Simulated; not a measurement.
# Tl3Lu, r2SCAN: a self-consistent calculation at fixed positions

Program: an electronic-structure code (development build), plane waves with its own PAW datasets. The cell is a slab in vacuum. It was generated, and needn't be a real material.

## Input

Lengths are in Å, energies in eV and positions fractional. Keys for the starting density, mixing and convergence are left out.

```yaml
crystal:
  lattice:
    - [4.524255, 0.0, 0.0]
    - [0.049275, -4.635961, 0.0]
    - [0.0, 0.0, 19.07285933]
  atoms:
    - { symbol: Tl, position: [0.520089, 0.506905, 0.44570502] }
    - { symbol: Tl, position: [0.497053, 0.995589, 0.55434055] }
    - { symbol: Tl, position: [0.008023, 0.514201, 0.55053203] }
    - { symbol: Lu, position: [0.955772, 0.97841, 0.44565945] }
kpoints:
  mp_grid: { grid: [4, 4, 1], shift: [0.5, 0.0, 0.0] }
magnetization:
  spin_polarized: false
scf:
  occupations: { method: fermi_dirac }
  lower_state_search: "off"
hamiltonian:
  pseudopotentials: { kind: paw }
  xc: r2scan
efield:
  axis: 3
  dipole_correction: true
basis:
  ecutwfc: 500
```

## Result

- Free energy: -49117.7149 eV per cell, -12279.4287 eV per atom (its zero depends on the PAW datasets)
- Energy extrapolated to zero smearing: -49117.6752 eV per cell
- Valence electrons: 64
- k-points at the start of the run: 8
- Spin: not polarised

Electrons near each atom are the smooth valence density's integral over a sphere (radii in Å: Tl 1.40, Lu 1.40). The spheres may overlap, only waves up to 11 Å⁻¹ are summed, and the values aren't ionic charges.

| Atom | Electrons |
|---|---|
| Tl 1 | 11.45 |
| Tl 2 | 11.37 |
| Tl 3 | 11.39 |
| Lu 4 | 22.79 |

Long-wave Fourier components of the smooth valence density, as its integral over the cell times exp(-iG·r), in electrons:

| h k l | d, Å | Re | Im |
|---|---|---|---|
| 0 0 1 | 19.073 | -59.4 | -4.26 |
| 0 0 2 | 9.536 | 47.0 | 7.82 |
| 0 0 3 | 6.358 | -29.7 | -10.2 |
| 0 0 4 | 4.768 | 11.3 | 11.2 |
| 0 1 0 | 4.636 | 10.7 | 4.36 |
| 1 0 0 | 4.524 | 10.1 | 6.20 |
| 0 1 1 | 4.505 | -9.34 | -7.32 |
| 0 1 -1 | 4.505 | -10.8 | -0.82 |
| 1 0 1 | 4.402 | -7.13 | -9.25 |
| 1 0 -1 | 4.402 | -12.1 | -2.32 |
| 0 1 2 | 4.169 | 6.76 | 9.45 |
| 0 1 -2 | 4.169 | 9.41 | -2.91 |
| 1 0 2 | 4.087 | 3.60 | 11.1 |
| 1 0 -2 | 4.087 | 12.7 | -1.84 |

This state isn't known to be the ground state.
